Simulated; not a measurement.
# Sb2Ti2Cu, PBE: a self-consistent calculation at fixed positions

Program: an electronic-structure code (development build), plane waves with its own PAW datasets. The cell is a crystal's, with a point defect. It was generated, and needn't be a real material.

## Input

Lengths are in Å, energies in eV and positions fractional. Keys for the starting density, mixing and convergence are left out.

```yaml
crystal:
  lattice:
    - [3.843058, 0.041052, -0.016712]
    - [0.041052, 3.748303, -0.023068]
    - [-0.036819, -0.050822, 8.37736]
  atoms:
    - { symbol: Sb, position: [0.004985, 0.486399, 0.40341] }
    - { symbol: Sb, position: [0.475541, 0.982665, 0.629849] }
    - { symbol: Ti, position: [0.002839, 0.455734, 0.731773] }
    - { symbol: Ti, position: [0.500746, 0.988037, 0.292511] }
    - { symbol: Cu, position: [0.989426, 0.034467, 0.992853] }
kpoints:
  mp_grid: { grid: [5, 5, 2], shift: [0.5, 0.5, 0.0] }
magnetization:
  spin_polarized: false
scf:
  occupations: { method: methfessel_paxton, width: 0.0137 }
  lower_state_search: "off"
hamiltonian:
  pseudopotentials: { kind: paw }
  xc: pbe
basis:
  ecutwfc: 420
```

## Result

- Free energy: -24592.0737 eV per cell, -4918.4147 eV per atom (its zero depends on the PAW datasets)
- Energy extrapolated to zero smearing: -24592.0737 eV per cell
- Valence electrons: 73
- k-points at the start of the run: 26
- Spin: not polarised

Electrons near each atom are the smooth valence density's integral over a sphere (radii in Å: Sb 1.40, Ti 1.40, Cu 1.40). The spheres may overlap, only waves up to 11 Å⁻¹ are summed, and the values aren't ionic charges.

| Atom | Electrons |
|---|---|
| Sb 1 | 13.28 |
| Sb 2 | 13.28 |
| Ti 3 | 10.80 |
| Ti 4 | 10.70 |
| Cu 5 | 18.11 |

Long-wave Fourier components of the smooth valence density, as its integral over the cell times exp(-iG·r), in electrons:

| h k l | d, Å | Re | Im |
|---|---|---|---|
| 0 0 1 | 8.377 | -6.79 | 3.34 |
| 0 0 2 | 4.188 | 3.09 | 3.37 |
| 1 0 0 | 3.842 | 16.1 | -1.02 |
| 0 1 0 | 3.747 | 15.8 | -4.88 |
| 1 0 -1 | 3.504 | 14.1 | -1.26 |
| 1 0 1 | 3.481 | 16.3 | 5.93 |
| 0 1 -1 | 3.436 | 13.5 | -1.43 |
| 0 1 1 | 3.405 | 16.7 | -5.05 |
| 1 0 -2 | 2.844 | 17.9 | -11.3 |
| 1 0 2 | 2.819 | 15.4 | 13.2 |
| 0 1 -2 | 2.810 | 9.66 | 7.81 |
| 0 0 3 | 2.792 | 30.1 | -2.60 |
| 0 1 2 | 2.776 | 11.8 | -11.5 |
| 1 1 0 | 2.712 | -15.3 | -6.81 |

This state isn't known to be the ground state.
